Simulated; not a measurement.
# Pb2Ti2O6, r2SCAN: a self-consistent calculation at fixed positions

Program: an electronic-structure code (development build), plane waves with its own PAW datasets. The cell matches entry 2107526 of the Crystallography Open Database, at 1.037 times its volume per atom.

## Input

Lengths are in Å, energies in eV and positions fractional. Keys for the starting density, mixing and convergence are left out.

```yaml
crystal:
  lattice:
    - [3.99148608, 3.99148608, 0.0]
    - [0.0, 3.99148608, 4.08926154]
    - [3.99148608, 0.0, 4.08926154]
  atoms:
    - { symbol: Pb, position: [0.0, 0.0, 0.0] }
    - { symbol: Pb, position: [0.5, 0.5, 0.5] }
    - { symbol: Ti, position: [0.2375, 0.2625, 0.2625] }
    - { symbol: Ti, position: [0.7375, 0.7625, 0.7625] }
    - { symbol: O, position: [0.464, 0.036, 0.036] }
    - { symbol: O, position: [0.964, 0.536, 0.536] }
    - { symbol: O, position: [0.464, 0.536, 0.036] }
    - { symbol: O, position: [0.964, 0.036, 0.536] }
    - { symbol: O, position: [0.464, 0.036, 0.536] }
    - { symbol: O, position: [0.964, 0.536, 0.036] }
kpoints:
  mp_grid: { grid: [4, 4, 4], shift: [0.0, 0.0, 0.0] }
magnetization:
  spin_polarized: true
scf:
  occupations: { method: tetrahedron }
hamiltonian:
  pseudopotentials: { kind: paw }
  xc: r2scan
basis:
  ecutwfc: 500
```

## Result

- Free energy: -32271.4865 eV per cell, -3227.1487 eV per atom (its zero depends on the PAW datasets)
- Valence electrons: 88
- k-points at the start of the run: 13
- Spin: collinear, with every site's spin moment under 0.01 μB

Electrons near each atom are the smooth valence density's integral over a sphere (radii in Å: Pb 1.40, Ti 1.40, O 0.95). The spheres may overlap, only waves up to 11 Å⁻¹ are summed, and the values aren't ionic charges.

| Atom | Electrons |
|---|---|
| Pb 1 | 11.75 |
| Pb 2 | 11.75 |
| Ti 3 | 11.64 |
| Ti 4 | 11.64 |
| O 5 | 5.70 |
| O 6 | 5.70 |
| O 7 | 5.70 |
| O 8 | 5.70 |
| O 9 | 5.70 |
| O 10 | 5.70 |

Long-wave Fourier components of the smooth valence density, as its integral over the cell times exp(-iG·r), in electrons:

| h k l | d, Å | Re | Im |
|---|---|---|---|
| 0 1 1 | 4.089 | -7.47 | 7.17 |
| 1 0 1 | 3.991 | -8.68 | 0.00 |
| 1 1 0 | 3.991 | -8.68 | 0.00 |
| 1 0 -1 | 2.856 | 19.8 | -1.70 |
| 1 1 2 | 2.856 | 19.8 | 1.70 |
| 1 2 1 | 2.856 | 19.8 | 1.70 |
| 1 -1 0 | 2.856 | 19.8 | -1.70 |
| 0 1 -1 | 2.822 | 18.8 | 0.00 |
| 2 1 1 | 2.822 | 18.8 | 0.00 |
| 0 0 2 | 2.323 | 19.5 | -7.92 |
| 0 2 0 | 2.323 | 19.5 | -7.92 |
| 2 0 0 | 2.323 | 19.5 | 7.92 |
| 2 2 2 | 2.323 | 19.5 | -7.92 |
| 0 2 2 | 2.045 | 29.8 | -17.9 |

This state isn't known to be the ground state.
